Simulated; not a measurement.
# BaC2, PBE0: a self-consistent calculation at fixed positions

Program: an electronic-structure code (development build), plane waves with its own PAW datasets. The cell is a known structure type with other elements put in, at an estimated volume. It was generated, and needn't be a real material.

## Input

Lengths are in Å, energies in eV and positions fractional. Keys for the starting density, mixing and convergence are left out.

```yaml
crystal:
  lattice:
    - [0.0, 4.339863, 0.0]
    - [4.339863, 0.0, 0.0]
    - [2.169932, 2.169932, -3.465256]
  atoms:
    - { symbol: Ba, position: [0.0, 0.0, 0.0] }
    - { symbol: C, position: [0.412, 0.412, 0.176] }
    - { symbol: C, position: [0.588, 0.588, 0.824] }
kpoints:
  mp_grid: { grid: [3, 3, 3], shift: [0, 0, 0] }
magnetization:
  spin_polarized: false
scf:
  occupations: { method: fermi_dirac, width: 0.1104 }
hamiltonian:
  pseudopotentials: { kind: paw }
  xc: pbe0
basis:
  ecutwfc: 420
```

## Result

The hybrid ran on the mesh above. Its free energy and density were then corrected to a 5×5×5 mesh, by adding the change that a PBE run showed between the two meshes.

- Free energy: -6455.1213 eV per cell, -2151.7071 eV per atom (its zero depends on the PAW datasets)
- Valence electrons: 18
- k-points at the start of the run: 6
- Spin: not polarised

Electrons near each atom are the smooth valence density's integral over a sphere (radii in Å: Ba 1.40, C 1.06). The spheres may overlap, only waves up to 11 Å⁻¹ are summed, and the values aren't ionic charges.

| Atom | Electrons |
|---|---|
| Ba 1 | 7.35 |
| C 2 | 4.32 |
| C 3 | 4.32 |

Long-wave Fourier components of the smooth valence density, as its integral over the cell times exp(-iG·r), in electrons:

| h k l | d, Å | Re | Im |
|---|---|---|---|
| 0 1 1 | 3.678 | -0.21 | 0.00 |
| 1 0 1 | 3.678 | -0.21 | 0.00 |
| 0 1 0 | 3.678 | -0.21 | 0.00 |
| 1 0 0 | 3.678 | -0.21 | 0.00 |
| 0 0 1 | 3.465 | 6.67 | 0.00 |
| 1 1 1 | 3.069 | 8.66 | 0.00 |
| 1 -1 0 | 3.069 | 8.66 | 0.00 |
| 1 1 2 | 2.297 | 3.13 | 0.00 |
| 1 1 0 | 2.297 | 3.13 | 0.00 |
| 1 -1 1 | 2.297 | 3.13 | 0.00 |
| 1 -1 -1 | 2.297 | 3.13 | 0.00 |
| 0 2 1 | 2.170 | 4.38 | 0.00 |
| 2 0 1 | 2.170 | 4.38 | 0.00 |
| 0 1 2 | 2.039 | 1.26 | 0.00 |

This state isn't known to be the ground state.
